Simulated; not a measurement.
# Se2Sr2, PBE with spin-orbit coupling: a self-consistent calculation at fixed positions

Program: an electronic-structure code (development build), plane waves with its own PAW datasets. The cell is a known structure type with other elements put in, at an estimated volume. It was generated, and needn't be a real material.

## Input

Lengths are in Å, energies in eV and positions fractional. Keys for the starting density, mixing and convergence are left out.

```yaml
crystal:
  lattice:
    - [2.29609, 3.97694, 0.0]
    - [-2.29609, 3.97694, 0.0]
    - [0.0, 0.0, 6.449067]
  atoms:
    - { symbol: Se, position: [0.3333, 0.3334, 0.25] }
    - { symbol: Se, position: [0.6666, 0.6667, 0.75] }
    - { symbol: Sr, position: [0.0, 0.0, 0.0] }
    - { symbol: Sr, position: [0.0, 0.0, 0.5] }
kpoints:
  mp_grid: { grid: [5, 5, 3], shift: [0.0, 0.0, 0.0] }
magnetization:
  noncollinear: true
  spin_orbit: true
scf:
  occupations: { method: fermi_dirac }
hamiltonian:
  pseudopotentials: { kind: paw_fr }
  xc: pbe
basis:
  ecutwfc: 420
```

## Result

- Free energy: -18035.1305 eV per cell, -4508.7826 eV per atom (its zero depends on the PAW datasets)
- Energy extrapolated to zero smearing: -18035.1305 eV per cell
- Valence electrons: 52
- k-points at the start of the run: 18
- Spin: spinor wavefunctions, with every site's spin moment under 0.01 μB

Electrons near each atom are the smooth valence density's integral over a sphere (radii in Å: Se 1.40, Sr 1.40). The spheres may overlap, only waves up to 11 Å⁻¹ are summed, and the values aren't ionic charges.

| Atom | Electrons |
|---|---|
| Se 1 | 15.09 |
| Se 2 | 15.09 |
| Sr 3 | 8.11 |
| Sr 4 | 8.11 |

Long-wave Fourier components of the smooth valence density, as the integral over the cell of the density times exp(-iG·r), in electrons:

| h k l | d, Å | Re | Im |
|---|---|---|---|
| 0 1 0 | 3.977 | -0.70 | 0.00 |
| 1 0 0 | 3.977 | -0.70 | 0.00 |
| 1 1 0 | 3.977 | -0.69 | 0.00 |
| 0 1 1 | 3.385 | -20.4 | 0.01 |
| 0 1 -1 | 3.385 | 20.4 | -0.01 |
| 1 0 1 | 3.385 | -20.4 | -0.01 |
| 1 0 -1 | 3.385 | 20.4 | 0.01 |
| 1 1 1 | 3.385 | 20.5 | 0.00 |
| 1 1 -1 | 3.385 | -20.5 | 0.00 |
| 0 0 2 | 3.224 | -12.8 | 0.00 |
| 0 1 2 | 2.505 | 16.8 | 0.00 |
| 0 1 -2 | 2.505 | 16.8 | 0.00 |
| 1 0 2 | 2.505 | 16.8 | 0.00 |
| 1 0 -2 | 2.505 | 16.8 | 0.00 |

This state isn't known to be the ground state.
